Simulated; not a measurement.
# Br2Ir2Pd, HSE06: a self-consistent calculation at fixed positions

Program: an electronic-structure code (development build), plane waves with its own PAW datasets. The cell is a known structure type with other elements put in, at an estimated volume. It was generated, and needn't be a real material.

## Input

Lengths are in Å, energies in eV and positions fractional. Keys for the starting density, mixing and convergence are left out.

```yaml
crystal:
  lattice:
    - [0.0, 3.97185652, 0.0]
    - [3.97185652, 0.0, 0.0]
    - [1.98592826, 1.98592826, -6.32718959]
  atoms:
    - { symbol: Br, position: [0.3523, 0.3523, 0.2954] }
    - { symbol: Br, position: [0.6477, 0.6477, 0.7046] }
    - { symbol: Ir, position: [0.75, 0.25, 0.5] }
    - { symbol: Ir, position: [0.25, 0.75, 0.5] }
    - { symbol: Pd, position: [0.0, 0.0, 0.0] }
kpoints:
  mp_grid: { grid: [3, 3, 2], shift: [0, 0, 0] }
magnetization:
  spin_polarized: false
scf:
  occupations: { method: cold, width: 0.0372 }
hamiltonian:
  pseudopotentials: { kind: paw }
  xc: hse06
basis:
  ecutwfc: 420
```

## Result

The hybrid ran on the mesh above. Its free energy and density were then corrected to a 5×5×3 mesh, by adding the change that a PBE run showed between the two meshes.

- Free energy: -36411.5708 eV per cell, -7282.3142 eV per atom (its zero depends on the PAW datasets)
- Valence electrons: 66
- k-points at the start of the run: 8
- Spin: not polarised

Electrons near each atom are the smooth valence density's integral over a sphere (radii in Å: Br 1.40, Ir 1.40, Pd 1.40). The spheres may overlap, only waves up to 11 Å⁻¹ are summed, and the values aren't ionic charges.

| Atom | Electrons |
|---|---|
| Br 1 | 6.69 |
| Br 2 | 6.69 |
| Ir 3 | 16.41 |
| Ir 4 | 16.41 |
| Pd 5 | 17.02 |

Long-wave Fourier components of the smooth valence density, as its integral over the cell times exp(-iG·r), in electrons:

| h k l | d, Å | Re | Im |
|---|---|---|---|
| 0 0 1 | 6.327 | -16.7 | 0.00 |
| 0 1 0 | 3.790 | 9.08 | 0.00 |
| 0 1 1 | 3.790 | 9.08 | 0.00 |
| 1 0 0 | 3.790 | 9.08 | 0.00 |
| 1 0 1 | 3.790 | 9.08 | 0.00 |
| 0 0 2 | 3.164 | 28.2 | 0.00 |
| 0 1 2 | 2.892 | 16.1 | 0.00 |
| 0 1 -1 | 2.892 | 16.1 | 0.00 |
| 1 0 2 | 2.892 | 16.1 | 0.00 |
| 1 0 -1 | 2.892 | 16.1 | 0.00 |
| 1 1 1 | 2.808 | -2.69 | 0.00 |
| 1 -1 0 | 2.808 | -2.70 | 0.00 |
| 1 1 0 | 2.567 | 26.0 | 0.00 |
| 1 1 2 | 2.567 | 26.0 | 0.00 |

This state isn't known to be the ground state.
